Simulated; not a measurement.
# Yb3Ge5Au, a composed functional: a self-consistent calculation at fixed positions

Program: an electronic-structure code (development build), plane waves with its own PAW datasets. The cell is a crystal's, with a point defect. It was generated, and needn't be a real material.

## Input

Lengths are in Å, energies in eV and positions fractional. Keys for the starting density, mixing and convergence are left out.

```yaml
crystal:
  lattice:
    - [7.119107, 0.118816, -0.015286]
    - [-3.456656, 6.065216, 0.039144]
    - [-0.009238, 0.021983, 4.332484]
  atoms:
    - { symbol: Yb, position: [0.440883, 0.000459, 0.521359] }
    - { symbol: Yb, position: [0.585049, 0.595227, 0.491135] }
    - { symbol: Yb, position: [0.013959, 0.412773, 0.449036] }
    - { symbol: Ge, position: [0.014157, 0.003066, 0.561109] }
    - { symbol: Ge, position: [0.764471, 0.983827, 0.017538] }
    - { symbol: Ge, position: [0.23848, 0.234423, 0.952432] }
    - { symbol: Ge, position: [0.980437, 0.751347, 0.971482] }
    - { symbol: Au, position: [0.354234, 0.681544, 0.063567] }
    - { symbol: Ge, position: [0.655087, 0.295365, 0.970742] }
kpoints:
  mp_grid: { grid: [3, 3, 4], shift: [0.0, 0.0, 0.5] }
magnetization:
  spin_polarized: false
scf:
  occupations: { method: fermi_dirac }
  lower_state_search: "off"
hamiltonian:
  pseudopotentials: { kind: paw }
  xc:
    exchange: { pbe: { weight: 1.0, kappa: 0.786, mu: 0.1458 } }
    correlation: pbe
basis:
  ecutwfc: 420
```

## Result

- Free energy: -75408.4769 eV per cell, -8378.7197 eV per atom (its zero depends on the PAW datasets)
- Energy extrapolated to zero smearing: -75408.3149 eV per cell
- Valence electrons: 161
- k-points at the start of the run: 18
- Spin: not polarised

Electrons near each atom are the smooth valence density's integral over a sphere (radii in Å: Yb 1.40, Ge 1.40, Au 1.40). The spheres may overlap, only waves up to 11 Å⁻¹ are summed, and the values aren't ionic charges.

| Atom | Electrons |
|---|---|
| Yb 1 | 22.13 |
| Yb 2 | 22.10 |
| Yb 3 | 22.08 |
| Ge 4 | 13.18 |
| Ge 5 | 13.01 |
| Ge 6 | 12.94 |
| Ge 7 | 12.90 |
| Au 8 | 18.00 |
| Ge 9 | 13.00 |

Long-wave Fourier components of the smooth valence density, as its integral over the cell times exp(-iG·r), in electrons:

| h k l | d, Å | Re | Im |
|---|---|---|---|
| 1 0 0 | 6.244 | -7.39 | -1.23 |
| 0 1 0 | 6.122 | 1.30 | 5.08 |
| 1 -1 0 | 6.065 | -2.51 | 10.0 |
| 0 0 1 | 4.332 | -9.33 | 0.07 |
| 1 1 0 | 3.593 | -3.29 | -12.4 |
| 1 0 1 | 3.562 | 3.47 | 1.15 |
| 2 -1 0 | 3.558 | 11.0 | 9.54 |
| 1 0 -1 | 3.557 | 4.47 | -0.76 |
| 0 1 1 | 3.554 | 10.9 | 14.4 |
| 1 -1 -1 | 3.540 | -10.0 | -11.1 |
| 0 1 -1 | 3.519 | -0.39 | -11.2 |
| 1 -1 1 | 3.510 | 17.4 | 7.94 |
| 1 -2 0 | 3.490 | 3.41 | -19.0 |
| 2 0 0 | 3.122 | 30.0 | -2.82 |

This state isn't known to be the ground state.
